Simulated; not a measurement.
# N2C3H5, r2SCAN: a self-consistent calculation at fixed positions

Program: an electronic-structure code (development build), plane waves with its own PAW datasets. The system is an isolated atom, molecule or cluster in a periodic box.

## Input

Lengths are in Å, energies in eV and positions fractional. Keys for the starting density, mixing and convergence are left out.

```yaml
crystal:
  lattice:
    - [11.358748, 0.0, 0.0]
    - [0.0, 12.674043, 0.0]
    - [0.0, 0.0, 13.959924]
  atoms:
    - { symbol: "N", position: [0.529451495, 0.422948672, 0.40152725] }
    - { symbol: "N", position: [0.520204983, 0.383009555, 0.493802907] }
    - { symbol: C, position: [0.511890107, 0.461508386, 0.557160347] }
    - { symbol: C, position: [0.493865158, 0.560788862, 0.514992849], spin: 1.0 }
    - { symbol: C, position: [0.506340803, 0.544922699, 0.404930159] }
    - { symbol: H, position: [0.451438979, 0.393503439, 0.366849337] }
    - { symbol: H, position: [0.505304858, 0.441591269, 0.633150663] }
    - { symbol: H, position: [0.562242418, 0.616990445, 0.5326262] }
    - { symbol: H, position: [0.424887794, 0.56001855, 0.372030699] }
    - { symbol: H, position: [0.575112206, 0.578832114, 0.374857235] }
kpoints:
  mp_grid: { grid: [1, 1, 1], shift: [0.0, 0.0, 0.0] }
magnetization:
  spin_polarized: true
scf:
  occupations: { method: fermi_dirac }
hamiltonian:
  pseudopotentials: { kind: paw }
  xc: r2scan
basis:
  ecutwfc: 500
```

## Result

- Free energy: -1601.1317 eV per cell, -160.1132 eV per atom (its zero depends on the PAW datasets)
- Energy extrapolated to zero smearing: -1601.1316 eV per cell
- Valence electrons: 27
- k-points at the start of the run: 1
- Spin: collinear
- Total spin moment of the cell: about 1.0 μB

Electrons near each atom are the smooth valence density's integral over a sphere (radii in Å: N 1.02, C 1.06, H 0.66). The spheres may overlap, only waves up to 11 Å⁻¹ are summed, and the values aren't ionic charges. The spin moments are the program's own, from other spheres that don't overlap.

| Atom | Electrons | Spin moment, μB |
|---|---|---|
| N 1 | 5.40 | 0.05 |
| N 2 | 5.40 | 0.17 |
| C 3 | 4.84 | -0.04 |
| C 4 | 4.45 | 0.13 |
| C 5 | 4.70 | 0.00 |
| H 6 | 0.87 | 0.01 |
| H 7 | 0.86 | 0.00 |
| H 8 | 0.88 | 0.00 |
| H 9 | 0.93 | 0.02 |
| H 10 | 1.02 | 0.01 |

Long-wave Fourier components of the smooth valence density, as its integral over the cell times exp(-iG·r), in electrons:

| h k l | d, Å | Re | Im |
|---|---|---|---|
| 0 0 1 | 13.960 | -23.3 | -4.63 |
| 0 1 0 | 12.674 | -23.1 | -3.56 |
| 1 0 0 | 11.359 | -25.6 | 1.99 |
| 0 1 1 | 9.384 | 19.4 | 7.13 |
| 0 1 -1 | 9.384 | 20.3 | -0.81 |
| 1 0 1 | 8.811 | 22.5 | 2.52 |
| 1 0 -1 | 8.811 | 21.9 | -6.08 |
| 1 1 0 | 8.459 | 22.5 | 1.87 |
| 1 -1 0 | 8.459 | 21.3 | -5.08 |
| 1 1 1 | 7.234 | -19.3 | -5.47 |
| 1 1 -1 | 7.234 | -19.6 | 2.16 |
| 1 -1 1 | 7.234 | -19.0 | 0.96 |
| 1 -1 -1 | 7.234 | -17.7 | 8.05 |
| 0 0 2 | 6.980 | 14.5 | 6.40 |

This state isn't known to be the ground state.
